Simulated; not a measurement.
# W2Al2B2NaHF2, r2SCAN: a self-consistent calculation at fixed positions

Program: an electronic-structure code (development build), plane waves with its own PAW datasets. The cell is a stack of two films. It was generated, and needn't be a real material.

## Input

Lengths are in Å, energies in eV and positions fractional. Keys for the starting density, mixing and convergence are left out.

```yaml
crystal:
  lattice:
    - [6.212492, -0.007946, -0.010227]
    - [-0.607386, 3.236689, 0.008027]
    - [-0.011339, 0.014964, 6.868198]
  atoms:
    - { symbol: W, position: [0.972575, 0.245632, 0.381002] }
    - { symbol: W, position: [0.640345, 0.786054, 0.465412] }
    - { symbol: Al, position: [0.133104, 0.754302, 0.055913] }
    - { symbol: Al, position: [0.369027, 0.27794, 0.267302] }
    - { symbol: B, position: [0.811948, 0.783241, 0.145836] }
    - { symbol: B, position: [0.677529, 0.254347, 0.168816] }
    - { symbol: Na, position: [0.298893, 0.277139, 0.660679] }
    - { symbol: H, position: [0.873126, 0.562029, 0.833948] }
    - { symbol: F, position: [0.623721, 0.432917, 0.86904] }
    - { symbol: F, position: [0.124859, 0.685448, 0.809174] }
kpoints:
  mp_grid: { grid: [3, 6, 3], shift: [0.5, 0.0, 0.5] }
magnetization:
  spin_polarized: false
scf:
  occupations: { method: fermi_dirac }
  lower_state_search: "off"
hamiltonian:
  pseudopotentials: { kind: paw }
  xc: r2scan
basis:
  ecutwfc: 500
```

## Result

- Free energy: -25304.0356 eV per cell, -2530.4036 eV per atom (its zero depends on the PAW datasets)
- Energy extrapolated to zero smearing: -25303.9568 eV per cell
- Valence electrons: 64
- k-points at the start of the run: 28
- Spin: not polarised

Electrons near each atom are the smooth valence density's integral over a sphere (radii in Å: W 1.40, Al 1.40, B 1.15, Na 1.40, H 0.66, F 0.96). The spheres may overlap, only waves up to 11 Å⁻¹ are summed, and the values aren't ionic charges.

| Atom | Electrons |
|---|---|
| W 1 | 12.58 |
| W 2 | 12.46 |
| Al 3 | 2.96 |
| Al 4 | 2.58 |
| B 5 | 2.97 |
| B 6 | 2.88 |
| Na 7 | 8.60 |
| H 8 | 0.41 |
| F 9 | 6.62 |
| F 10 | 6.80 |

Long-wave Fourier components of the smooth valence density, as its integral over the cell times exp(-iG·r), in electrons:

| h k l | d, Å | Re | Im |
|---|---|---|---|
| 0 0 1 | 6.868 | -13.3 | 0.57 |
| 1 0 0 | 6.104 | 1.94 | 5.60 |
| 1 0 -1 | 4.568 | -11.3 | 3.13 |
| 1 0 1 | 4.557 | 11.2 | -7.65 |
| 0 0 2 | 3.434 | -1.27 | 12.7 |
| 0 1 0 | 3.236 | -6.68 | -4.10 |
| 1 -1 0 | 3.108 | 7.25 | 3.13 |
| 2 0 0 | 3.052 | -1.83 | -11.2 |
| 1 0 -2 | 2.996 | 4.12 | 4.09 |
| 1 0 2 | 2.990 | -13.8 | 15.1 |
| 0 1 1 | 2.932 | -6.65 | -4.53 |
| 0 1 -1 | 2.922 | -4.01 | 10.5 |
| 1 -1 -1 | 2.837 | -18.8 | -16.2 |
| 1 -1 1 | 2.826 | 4.10 | -13.0 |

This state isn't known to be the ground state.
